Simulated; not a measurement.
# Ru2Cs4, PBE: a self-consistent calculation at fixed positions

Program: an electronic-structure code (development build), plane waves with its own PAW datasets. The cell is a known structure type with other elements put in, at an estimated volume. It was generated, and needn't be a real material.

## Input

Lengths are in Å, energies in eV and positions fractional. Keys for the starting density, mixing and convergence are left out.

```yaml
crystal:
  lattice:
    - [6.90534351, 0.0, 0.0]
    - [0.0, 6.82561619, 0.0]
    - [0.0, 0.0, 4.76117054]
  atoms:
    - { symbol: Ru, position: [0.0, 0.0, 0.0], spin: -0.96 }
    - { symbol: Ru, position: [0.5, 0.5, 0.5], spin: -4.14 }
    - { symbol: Cs, position: [0.3101, 0.3005, 0.0] }
    - { symbol: Cs, position: [0.6899, 0.6995, 0.0] }
    - { symbol: Cs, position: [0.8101, 0.1995, 0.5] }
    - { symbol: Cs, position: [0.1899, 0.8005, 0.5] }
kpoints:
  mp_grid: { grid: [3, 3, 4], shift: [0.5, 0.0, 0.5] }
magnetization:
  spin_polarized: true
scf:
  occupations: { method: fermi_dirac }
  lower_state_search: "off"
hamiltonian:
  pseudopotentials: { kind: paw }
  xc: pbe
basis:
  ecutwfc: 420
```

## Result

- Free energy: -34431.8105 eV per cell, -5738.6351 eV per atom (its zero depends on the PAW datasets)
- Valence electrons: 68
- Spin: collinear
- Total spin moment of the cell: about -0.8 μB

Electrons near each atom are the smooth valence density's integral over a sphere (radii in Å: Ru 1.40, Cs 1.40). The spheres may overlap, only waves up to 11 Å⁻¹ are summed, and the values aren't ionic charges. The spin moments are the program's own, from other spheres that don't overlap.

| Atom | Electrons | Spin moment, μB |
|---|---|---|
| Ru 1 | 15.07 | -0.41 |
| Ru 2 | 15.07 | -0.41 |
| Cs 3 | 6.74 | -0.01 |
| Cs 4 | 6.74 | -0.01 |
| Cs 5 | 6.74 | -0.01 |
| Cs 6 | 6.74 | -0.01 |

Long-wave Fourier components of the smooth valence density, as its integral over the cell times exp(-iG·r), in electrons:

| h k l | d, Å | Re | Im |
|---|---|---|---|
| 1 1 0 | 4.854 | 29.4 | 0.00 |
| 1 -1 0 | 4.854 | 29.4 | 0.00 |
| 1 0 1 | 3.920 | 17.2 | 0.00 |
| 1 0 -1 | 3.920 | 17.2 | 0.00 |
| 0 1 1 | 3.905 | 18.2 | 0.00 |
| 0 1 -1 | 3.905 | 18.2 | 0.00 |
| 2 0 0 | 3.453 | 10.7 | 0.00 |
| 0 2 0 | 3.413 | 9.56 | 0.00 |
| 1 1 1 | 3.399 | -13.1 | 0.00 |
| 1 1 -1 | 3.399 | -13.1 | 0.00 |
| 1 -1 1 | 3.399 | 13.1 | 0.00 |
| 1 -1 -1 | 3.399 | 13.1 | 0.00 |
| 2 1 0 | 3.081 | 8.08 | 0.00 |
| 2 -1 0 | 3.081 | -8.08 | 0.00 |

This state isn't known to be the ground state.
